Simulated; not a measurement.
# Te2Dy6Fe, a composed functional: a self-consistent calculation at fixed positions

Program: an electronic-structure code (development build), plane waves with its own PAW datasets. The cell is strained, with displaced atoms. It was generated, and needn't be a real material.

## Input

Lengths are in Å, energies in eV and positions fractional. Keys for the starting density, mixing and convergence are left out.

```yaml
crystal:
  lattice:
    - [8.488059, 0.047408, -0.125031]
    - [-4.202973, 6.878117, 0.090158]
    - [-0.060886, 0.015544, 3.99295]
  atoms:
    - { symbol: Te, position: [0.321016, 0.653288, 0.92173] }
    - { symbol: Te, position: [0.655535, 0.321185, 0.995436] }
    - { symbol: Dy, position: [0.595877, 0.021723, 0.524501] }
    - { symbol: Dy, position: [0.416529, 0.405935, 0.486846] }
    - { symbol: Dy, position: [0.004956, 0.598892, 0.538845] }
    - { symbol: Fe, position: [0.991089, 0.003268, 0.500387] }
    - { symbol: Dy, position: [0.233612, 0.976816, 0.018051] }
    - { symbol: Dy, position: [0.771056, 0.770096, 0.007006] }
    - { symbol: Dy, position: [0.012462, 0.260558, 0.020408] }
kpoints:
  mp_grid: { grid: [3, 3, 5], shift: [0.0, 0.5, 0.0] }
magnetization:
  spin_polarized: false
scf:
  occupations: { method: fermi_dirac, width: 0.0371 }
hamiltonian:
  pseudopotentials: { kind: paw }
  xc: { exchange: r2scan, correlation: pbe }
basis:
  ecutwfc: 500
```

## Result

- Free energy: -82149.1263 eV per cell, -9127.6807 eV per atom (its zero depends on the PAW datasets)
- Energy extrapolated to zero smearing: -82148.9644 eV per cell
- Valence electrons: 168
- k-points at the start of the run: 23
- Spin: not polarised

Electrons near each atom are the smooth valence density's integral over a sphere (radii in Å: Te 1.40, Dy 1.40, Fe 1.40). The spheres may overlap, only waves up to 11 Å⁻¹ are summed, and the values aren't ionic charges.

| Atom | Electrons |
|---|---|
| Te 1 | 14.34 |
| Te 2 | 14.33 |
| Dy 3 | 17.86 |
| Dy 4 | 17.82 |
| Dy 5 | 17.89 |
| Fe 6 | 15.59 |
| Dy 7 | 17.88 |
| Dy 8 | 17.90 |
| Dy 9 | 17.92 |

Long-wave Fourier components of the smooth valence density, as the integral over the cell of the density times exp(-iG·r), in electrons:

| h k l | d, Å | Re | Im |
|---|---|---|---|
| 1 0 0 | 7.266 | 10.8 | -1.07 |
| 1 -1 0 | 7.191 | 5.14 | -2.01 |
| 0 1 0 | 6.901 | 7.95 | -0.96 |
| 2 -1 0 | 4.242 | 5.96 | 4.59 |
| 1 1 0 | 4.064 | 6.82 | 11.3 |
| 1 -2 0 | 4.025 | -0.51 | -3.16 |
| 0 0 1 | 3.991 | 8.87 | 6.34 |
| 2 0 0 | 3.633 | 14.4 | -3.43 |
| 2 -2 0 | 3.595 | 15.3 | 3.32 |
| 1 -1 -1 | 3.535 | 3.81 | 9.31 |
| 1 0 -1 | 3.530 | 2.93 | -0.12 |
| 0 1 1 | 3.467 | -6.19 | -1.99 |
| 1 0 1 | 3.467 | 5.97 | -3.61 |
| 0 2 0 | 3.451 | 11.1 | 3.01 |

This state isn't known to be the ground state. Spin polarisation was switched off, and a magnetic state may lie much lower.
